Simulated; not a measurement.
# Cu4Te6Hf2, r2SCAN: a self-consistent calculation at fixed positions

Program: an electronic-structure code (development build), plane waves with its own PAW datasets. The cell matches entry 1540222 of the Crystallography Open Database, at 1.018 times its volume per atom.

## Input

Lengths are in Å, energies in eV and positions fractional. Keys for the starting density, mixing and convergence are left out.

```yaml
crystal:
  lattice:
    - [0.0, 4.077867, 0.0]
    - [10.153427, -2.038934, 0.0]
    - [0.904705, 0.0, -7.201882]
  atoms:
    - { symbol: Cu, position: [0.95292, 0.90584, 0.15249] }
    - { symbol: Cu, position: [0.04708, 0.09416, 0.84751] }
    - { symbol: Te, position: [0.41779, 0.83558, 0.36739] }
    - { symbol: Te, position: [0.58221, 0.16442, 0.63261] }
    - { symbol: Te, position: [0.24833, 0.49666, 0.78522] }
    - { symbol: Te, position: [0.75167, 0.50334, 0.21478] }
    - { symbol: Cu, position: [0.28786, 0.57572, 0.42929] }
    - { symbol: Cu, position: [0.71214, 0.42428, 0.57071] }
    - { symbol: Te, position: [0.91672, 0.83344, 0.82037] }
    - { symbol: Te, position: [0.08328, 0.16656, 0.17963] }
    - { symbol: Hf, position: [0.35375, 0.7075, 0.05456] }
    - { symbol: Hf, position: [0.64625, 0.2925, 0.94544] }
kpoints:
  mp_grid: { grid: [5, 2, 3], shift: [0.5, 0.5, 0.5] }
magnetization:
  spin_polarized: false
scf:
  occupations: { method: methfessel_paxton, width: 0.1019 }
  lower_state_search: "off"
hamiltonian:
  pseudopotentials: { kind: paw }
  xc: r2scan
basis:
  ecutwfc: 500
```

## Result

- Free energy: -99966.6960 eV per cell, -8330.5580 eV per atom (its zero depends on the PAW datasets)
- Energy extrapolated to zero smearing: -99966.6960 eV per cell
- Valence electrons: 224
- k-points at the start of the run: 15
- Spin: not polarised

Electrons near each atom are the smooth valence density's integral over a sphere (radii in Å: Cu 1.40, Te 1.40, Hf 1.40). The spheres may overlap, only waves up to 11 Å⁻¹ are summed, and the values aren't ionic charges.

| Atom | Electrons |
|---|---|
| Cu 1 | 18.61 |
| Cu 2 | 18.61 |
| Te 3 | 14.25 |
| Te 4 | 14.25 |
| Te 5 | 14.25 |
| Te 6 | 14.25 |
| Cu 7 | 18.56 |
| Cu 8 | 18.56 |
| Te 9 | 14.25 |
| Te 10 | 14.25 |
| Hf 11 | 23.87 |
| Hf 12 | 23.87 |

Long-wave Fourier components of the smooth valence density, as the integral over the cell of the density times exp(-iG·r), in electrons:

| h k l | d, Å | Re | Im |
|---|---|---|---|
| 0 1 0 | 10.074 | -14.8 | 0.00 |
| 0 0 1 | 7.202 | 32.3 | 0.00 |
| 0 1 1 | 6.238 | 58.8 | 0.00 |
| 0 1 -1 | 5.541 | -10.0 | 0.00 |
| 0 2 0 | 5.037 | -4.58 | 0.00 |
| 0 2 1 | 4.393 | -34.2 | 0.00 |
| 1 0 0 | 3.997 | -1.03 | 0.00 |
| 1 -1 0 | 3.997 | -1.03 | 0.00 |
| 0 2 -1 | 3.905 | -37.2 | 0.00 |
| 0 0 2 | 3.601 | 3.44 | 0.00 |
| 0 1 2 | 3.533 | -26.3 | 0.00 |
| 1 -1 -1 | 3.532 | 10.0 | 0.00 |
| 1 0 1 | 3.532 | 10.0 | 0.00 |
| 1 -2 0 | 3.486 | 73.8 | 0.00 |

This state isn't known to be the ground state.
